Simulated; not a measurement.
# In2Er, LDA: a self-consistent calculation at fixed positions

Program: an electronic-structure code (development build), plane waves with its own PAW datasets. The cell is a known structure type with other elements put in, at an estimated volume. It was generated, and needn't be a real material.

## Input

Lengths are in Å, energies in eV and positions fractional. Keys for the starting density, mixing and convergence are left out.

```yaml
crystal:
  lattice:
    - [4.50908929, 0.0, 0.0]
    - [-2.25454465, 3.90499011, 0.0]
    - [0.0, 0.0, 4.33217765]
  atoms:
    - { symbol: In, position: [0.3333, 0.6667, 0.5] }
    - { symbol: In, position: [0.6666, 0.3333, 0.5] }
    - { symbol: Er, position: [0.0, 0.0, 0.0] }
kpoints:
  mp_grid: { grid: [5, 5, 4], shift: [0.0, 0.0, 0.0] }
magnetization:
  spin_polarized: false
scf:
  occupations: { method: fermi_dirac }
  lower_state_search: "off"
hamiltonian:
  pseudopotentials: { kind: paw }
  xc: lda
basis:
  ecutwfc: 420
```

## Result

- Free energy: -22777.1862 eV per cell, -7592.3954 eV per atom (its zero depends on the PAW datasets)
- Energy extrapolated to zero smearing: -22776.8872 eV per cell
- Valence electrons: 48
- k-points at the start of the run: 27
- Spin: not polarised

Electrons near each atom are the smooth valence density's integral over a sphere (radii in Å: In 1.40, Er 1.40). The spheres may overlap, only waves up to 11 Å⁻¹ are summed, and the values aren't ionic charges.

| Atom | Electrons |
|---|---|
| In 1 | 11.78 |
| In 2 | 11.78 |
| Er 3 | 19.95 |

Long-wave Fourier components of the smooth valence density, as its integral over the cell times exp(-iG·r), in electrons:

| h k l | d, Å | Re | Im |
|---|---|---|---|
| 0 0 1 | 4.332 | -2.00 | 0.00 |
| 0 1 0 | 3.905 | 7.53 | 0.00 |
| 1 0 0 | 3.905 | 7.52 | 0.00 |
| 1 -1 0 | 3.905 | 7.52 | 0.00 |
| 0 1 1 | 2.901 | 21.5 | 0.00 |
| 0 1 -1 | 2.901 | 21.5 | 0.00 |
| 1 0 1 | 2.901 | 21.5 | 0.00 |
| 1 0 -1 | 2.901 | 21.5 | 0.00 |
| 1 -1 1 | 2.901 | 21.5 | 0.00 |
| 1 -1 -1 | 2.901 | 21.5 | 0.00 |
| 1 1 0 | 2.255 | 22.7 | 0.00 |
| 1 -2 0 | 2.255 | 22.7 | 0.00 |
| 2 -1 0 | 2.255 | 22.7 | 0.01 |
| 0 0 2 | 2.166 | 21.8 | 0.00 |

This state isn't known to be the ground state.
